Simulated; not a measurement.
# Pb2Ti2O6, r2SCAN +U: a self-consistent calculation at fixed positions

Program: an electronic-structure code (development build), plane waves with its own PAW datasets. The cell matches entry 2107532 of the Crystallography Open Database, at 0.985 times its volume per atom.

## Input

Lengths are in Å, energies in eV and positions fractional. Keys for the starting density, mixing and convergence are left out.

```yaml
crystal:
  lattice:
    - [3.94733187, 3.94733187, 0.0]
    - [0.0, 3.94733187, 3.94733187]
    - [3.94733187, 0.0, 3.94733187]
  atoms:
    - { symbol: Pb, position: [0.0, 0.0, 0.0] }
    - { symbol: Pb, position: [0.5, 0.5, 0.5] }
    - { symbol: Ti, position: [0.25, 0.25, 0.25] }
    - { symbol: Ti, position: [0.75, 0.75, 0.75] }
    - { symbol: O, position: [0.0, 0.5, 0.0] }
    - { symbol: O, position: [0.5, 0.0, 0.5] }
    - { symbol: O, position: [0.0, 0.0, 0.5] }
    - { symbol: O, position: [0.5, 0.5, 0.0] }
    - { symbol: O, position: [0.0, 0.5, 0.5] }
    - { symbol: O, position: [0.5, 0.0, 0.0] }
kpoints:
  mp_grid: { grid: [4, 4, 4], shift: [0.0, 0.0, 0.0] }
magnetization:
  spin_polarized: false
scf:
  occupations: { method: fermi_dirac }
hamiltonian:
  pseudopotentials: { kind: paw }
  xc: r2scan
  hubbard:
    projectors: all-electron-ortho-atomic
    sites: [{ species: Ti, l: d, u_eff: 1.25 }]
basis:
  ecutwfc: 500
```

## Result

- Free energy: -32269.4085 eV per cell, -3226.9409 eV per atom (its zero depends on the PAW datasets)
- Energy extrapolated to zero smearing: -32269.4085 eV per cell
- Valence electrons: 88
- k-points at the start of the run: 8
- Spin: not polarised

Electrons near each atom are the smooth valence density's integral over a sphere (radii in Å: Pb 1.40, Ti 1.40, O 0.95). The spheres may overlap, only waves up to 11 Å⁻¹ are summed, and the values aren't ionic charges.

| Atom | Electrons |
|---|---|
| Pb 1 | 11.77 |
| Pb 2 | 11.77 |
| Ti 3 | 11.78 |
| Ti 4 | 11.78 |
| O 5 | 5.74 |
| O 6 | 5.74 |
| O 7 | 5.74 |
| O 8 | 5.74 |
| O 9 | 5.74 |
| O 10 | 5.74 |

Eigenvalues of the Hubbard occupation matrices (for one spin):

- Ti 3 3d: 0.17 0.17 0.17 0.29 0.29
- Ti 4 3d: 0.17 0.17 0.17 0.29 0.29

Long-wave Fourier components of the smooth valence density, as its integral over the cell times exp(-iG·r), in electrons:

| h k l | d, Å | Re | Im |
|---|---|---|---|
| 1 1 0 | 3.947 | -8.66 | 0.00 |
| 0 1 1 | 3.947 | -8.66 | 0.00 |
| 1 0 1 | 3.947 | -8.66 | 0.00 |
| 0 1 -1 | 2.791 | 18.5 | 0.00 |
| 1 0 -1 | 2.791 | 18.5 | 0.00 |
| 1 2 1 | 2.791 | 18.5 | 0.00 |
| 1 -1 0 | 2.791 | 18.5 | 0.00 |
| 2 1 1 | 2.791 | 18.5 | 0.00 |
| 1 1 2 | 2.791 | 18.5 | 0.00 |
| 0 2 0 | 2.279 | 21.2 | 0.00 |
| 2 0 0 | 2.279 | 21.2 | 0.00 |
| 0 0 2 | 2.279 | 21.2 | 0.00 |
| 2 2 2 | 2.279 | 21.2 | 0.00 |
| 2 2 0 | 1.974 | 35.7 | 0.00 |

This state isn't known to be the ground state.
